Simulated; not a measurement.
# Si8Li4Ca4, a composed functional: a self-consistent calculation at fixed positions

Program: an electronic-structure code (development build), plane waves with its own PAW datasets. The cell is a slab in vacuum. It was generated, and needn't be a real material.

## Input

Lengths are in Å, energies in eV and positions fractional. Keys for the starting density, mixing and convergence are left out.

```yaml
crystal:
  lattice:
    - [8.0836, 0.0, 0.0]
    - [-0.117743, -10.59699, 0.0]
    - [0.0, 0.0, 19.02276767]
  atoms:
    - { symbol: Si, position: [0.227974, 0.428049, 0.54972932] }
    - { symbol: Si, position: [0.269828, 0.930494, 0.45052321] }
    - { symbol: Si, position: [0.729001, 0.057591, 0.55073713] }
    - { symbol: Si, position: [0.776429, 0.567533, 0.44871534] }
    - { symbol: Li, position: [0.999623, 0.615046, 0.5517007] }
    - { symbol: Li, position: [0.512485, 0.112948, 0.45057092] }
    - { symbol: Li, position: [0.501562, 0.884469, 0.54982068] }
    - { symbol: Li, position: [0.009687, 0.385532, 0.45021424] }
    - { symbol: Si, position: [0.666418, 0.67137, 0.54858537] }
    - { symbol: Si, position: [0.838317, 0.168845, 0.44683298] }
    - { symbol: Si, position: [0.167582, 0.823942, 0.55316702] }
    - { symbol: Si, position: [0.33152, 0.322812, 0.4517143] }
    - { symbol: Ca, position: [0.134323, 0.131108, 0.54600709] }
    - { symbol: Ca, position: [0.372786, 0.634119, 0.44932746] }
    - { symbol: Ca, position: [0.637757, 0.358423, 0.54879135] }
    - { symbol: Ca, position: [0.868704, 0.860096, 0.4506873] }
kpoints:
  mp_grid: { grid: [3, 2, 1], shift: [0.0, 0.5, 0.0] }
magnetization:
  spin_polarized: false
scf:
  occupations: { method: fermi_dirac }
  lower_state_search: "off"
hamiltonian:
  pseudopotentials: { kind: paw }
  xc: { exchange: { rpw86: 0.39, b88: 0.61 }, correlation: lyp }
efield:
  axis: 3
  dipole_correction: true
  amplitude: -0.165
basis:
  ecutwfc: 420
```

## Result

- Free energy: -13277.6159 eV per cell, -829.8510 eV per atom (its zero depends on the PAW datasets)
- Energy extrapolated to zero smearing: -13277.4179 eV per cell
- Valence electrons: 84
- k-points at the start of the run: 3
- Spin: not polarised

Electrons near each atom are the smooth valence density's integral over a sphere (radii in Å: Si 1.40, Li 1.40, Ca 1.40). The spheres may overlap, only waves up to 11 Å⁻¹ are summed, and the values aren't ionic charges.

| Atom | Electrons |
|---|---|
| Si 1 | 3.15 |
| Si 2 | 3.12 |
| Si 3 | 3.09 |
| Si 4 | 3.12 |
| Li 5 | 2.64 |
| Li 6 | 2.64 |
| Li 7 | 2.67 |
| Li 8 | 2.66 |
| Si 9 | 3.12 |
| Si 10 | 3.07 |
| Si 11 | 3.10 |
| Si 12 | 3.15 |
| Ca 13 | 8.38 |
| Ca 14 | 8.36 |
| Ca 15 | 8.35 |
| Ca 16 | 8.37 |

Long-wave Fourier components of the smooth valence density, as its integral over the cell times exp(-iG·r), in electrons:

| h k l | d, Å | Re | Im |
|---|---|---|---|
| 0 0 1 | 19.023 | -78.0 | -0.15 |
| 0 1 0 | 10.597 | 0.45 | 0.27 |
| 0 0 2 | 9.511 | 62.2 | 0.30 |
| 0 1 1 | 9.258 | 3.10 | -0.03 |
| 0 1 -1 | 9.258 | -3.97 | -0.32 |
| 1 0 0 | 8.083 | 0.27 | 0.27 |
| 1 0 1 | 7.439 | -0.22 | -0.25 |
| 1 0 -1 | 7.439 | -0.27 | -0.18 |
| 0 1 2 | 7.078 | -6.31 | -0.34 |
| 0 1 -2 | 7.078 | 7.16 | 0.19 |
| 1 -1 0 | 6.462 | 8.54 | -0.07 |
| 1 1 0 | 6.393 | 8.13 | 0.07 |
| 0 0 3 | 6.341 | -41.1 | -0.39 |
| 1 0 2 | 6.159 | 0.17 | 0.13 |

This state isn't known to be the ground state.
